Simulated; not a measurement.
# Cd2Cl4, revPBE: a self-consistent calculation at fixed positions

Program: an electronic-structure code (development build), plane waves with its own PAW datasets. The cell is strained, with displaced atoms. It was generated, and needn't be a real material.

## Input

Lengths are in Å, energies in eV and positions fractional. Keys for the starting density, mixing and convergence are left out.

```yaml
crystal:
  lattice:
    - [5.63907, 3.156628, -0.067772]
    - [-1.91155, 3.211811, -0.055847]
    - [-1.904633, 0.977113, 5.782843]
  atoms:
    - { symbol: Cd, position: [0.958574, 0.032835, 0.005283] }
    - { symbol: Cd, position: [0.466048, 0.516201, 0.009683] }
    - { symbol: Cl, position: [0.097414, 0.552921, 0.785249] }
    - { symbol: Cl, position: [0.608206, 0.046717, 0.716938] }
    - { symbol: Cl, position: [0.345543, 0.915821, 0.259346] }
    - { symbol: Cl, position: [0.853347, 0.363935, 0.259417] }
kpoints:
  mp_grid: { grid: [3, 5, 3], shift: [0.0, 0.5, 0.5] }
magnetization:
  spin_polarized: false
scf:
  occupations: { method: fermi_dirac }
  lower_state_search: "off"
hamiltonian:
  pseudopotentials: { kind: paw }
  xc: revpbe
basis:
  ecutwfc: 420
```

## Result

- Free energy: -20854.9931 eV per cell, -3475.8322 eV per atom (its zero depends on the PAW datasets)
- Energy extrapolated to zero smearing: -20854.9931 eV per cell
- Valence electrons: 68
- k-points at the start of the run: 23
- Spin: not polarised

Electrons near each atom are the smooth valence density's integral over a sphere (radii in Å: Cd 1.40, Cl 1.28). The spheres may overlap, only waves up to 11 Å⁻¹ are summed, and the values aren't ionic charges.

| Atom | Electrons |
|---|---|
| Cd 1 | 18.80 |
| Cd 2 | 18.65 |
| Cl 3 | 6.34 |
| Cl 4 | 6.22 |
| Cl 5 | 6.25 |
| Cl 6 | 6.26 |

Long-wave Fourier components of the smooth valence density, as its integral over the cell times exp(-iG·r), in electrons:

| h k l | d, Å | Re | Im |
|---|---|---|---|
| 1 0 0 | 6.326 | 0.28 | 0.98 |
| 0 0 1 | 5.797 | 34.4 | -1.88 |
| 1 0 -1 | 4.784 | 2.23 | -1.03 |
| 1 0 1 | 3.898 | 0.96 | -0.10 |
| 0 1 0 | 3.587 | 0.72 | -2.46 |
| 0 1 1 | 3.525 | -3.22 | -1.32 |
| 1 -1 -1 | 3.207 | 30.0 | 11.7 |
| 1 1 0 | 3.164 | 23.8 | 1.00 |
| 2 0 0 | 3.163 | 24.3 | 12.5 |
| 1 -1 0 | 3.078 | 11.4 | 11.0 |
| 2 0 -1 | 3.049 | 10.2 | 8.88 |
| 1 1 1 | 2.966 | 14.2 | -3.01 |
| 0 0 2 | 2.898 | 13.5 | -1.63 |
| 1 0 -2 | 2.864 | -1.75 | -2.43 |

This state isn't known to be the ground state.
